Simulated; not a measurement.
# Ti8Te8, LDA: a self-consistent calculation at fixed positions

Program: an electronic-structure code (development build), plane waves with its own PAW datasets. The cell is a slab in vacuum. It was generated, and needn't be a real material.

## Input

Lengths are in Å, energies in eV and positions fractional. Keys for the starting density, mixing and convergence are left out.

```yaml
crystal:
  lattice:
    - [3.891868, 0.0, 0.0]
    - [-0.066508, 6.4019, 0.0]
    - [0.0, 0.0, 27.59286818]
  atoms:
    - { symbol: Ti, position: [0.242361, 0.00402, 0.32020415] }
    - { symbol: Ti, position: [0.714026, 0.993337, 0.44155443] }
    - { symbol: Ti, position: [0.192514, 0.983233, 0.56145735] }
    - { symbol: Ti, position: [0.67167, 0.992986, 0.68156771] }
    - { symbol: Ti, position: [0.237471, 0.498053, 0.316787] }
    - { symbol: Ti, position: [0.704517, 0.490271, 0.44073797] }
    - { symbol: Ti, position: [0.175818, 0.490464, 0.56084262] }
    - { symbol: Ti, position: [0.663783, 0.484236, 0.6815639] }
    - { symbol: Te, position: [0.721658, 0.246737, 0.35883481] }
    - { symbol: Te, position: [0.204612, 0.246313, 0.4779127] }
    - { symbol: Te, position: [0.663645, 0.239192, 0.59945615] }
    - { symbol: Te, position: [0.146049, 0.242242, 0.7229161] }
    - { symbol: Te, position: [0.750398, 0.743331, 0.2770839] }
    - { symbol: Te, position: [0.227945, 0.744844, 0.40080649] }
    - { symbol: Te, position: [0.679591, 0.746718, 0.52162103] }
    - { symbol: Te, position: [0.158938, 0.73435, 0.64333386] }
kpoints:
  mp_grid: { grid: [5, 3, 1], shift: [0.0, 0.5, 0.0] }
magnetization:
  spin_polarized: false
scf:
  occupations: { method: fermi_dirac }
hamiltonian:
  pseudopotentials: { kind: paw }
  xc: lda
basis:
  ecutwfc: 420
```

## Result

- Free energy: -74227.2795 eV per cell, -4639.2050 eV per atom (its zero depends on the PAW datasets)
- Energy extrapolated to zero smearing: -74226.8975 eV per cell
- Valence electrons: 224
- k-points at the start of the run: 8
- Spin: not polarised

Electrons near each atom are the smooth valence density's integral over a sphere (radii in Å: Ti 1.40, Te 1.40). The spheres may overlap, only waves up to 11 Å⁻¹ are summed, and the values aren't ionic charges.

| Atom | Electrons |
|---|---|
| Ti 1 | 10.87 |
| Ti 2 | 11.04 |
| Ti 3 | 11.03 |
| Ti 4 | 10.88 |
| Ti 5 | 10.87 |
| Ti 6 | 11.04 |
| Ti 7 | 11.01 |
| Ti 8 | 10.91 |
| Te 9 | 14.38 |
| Te 10 | 14.39 |
| Te 11 | 14.38 |
| Te 12 | 14.28 |
| Te 13 | 14.26 |
| Te 14 | 14.36 |
| Te 15 | 14.40 |
| Te 16 | 14.38 |

Long-wave Fourier components of the smooth valence density, as its integral over the cell times exp(-iG·r), in electrons:

| h k l | d, Å | Re | Im |
|---|---|---|---|
| 0 0 1 | 27.593 | -147 | 0.43 |
| 0 0 2 | 13.796 | 7.38 | -0.32 |
| 0 0 3 | 9.198 | 46.9 | -0.30 |
| 0 0 4 | 6.898 | -5.95 | 0.87 |
| 0 1 0 | 6.402 | -0.44 | -0.73 |
| 0 1 1 | 6.236 | 18.2 | 1.18 |
| 0 1 -1 | 6.236 | -18.1 | -0.58 |
| 0 1 2 | 5.807 | -0.02 | 0.71 |
| 0 1 -2 | 5.807 | 1.32 | 0.34 |
| 0 0 5 | 5.519 | -28.8 | -0.92 |
| 0 1 3 | 5.254 | -21.3 | -2.15 |
| 0 1 -3 | 5.254 | 20.1 | 0.33 |
| 0 1 4 | 4.692 | 4.01 | 0.37 |
| 0 1 -4 | 4.692 | -4.35 | 0.81 |

This state isn't known to be the ground state.
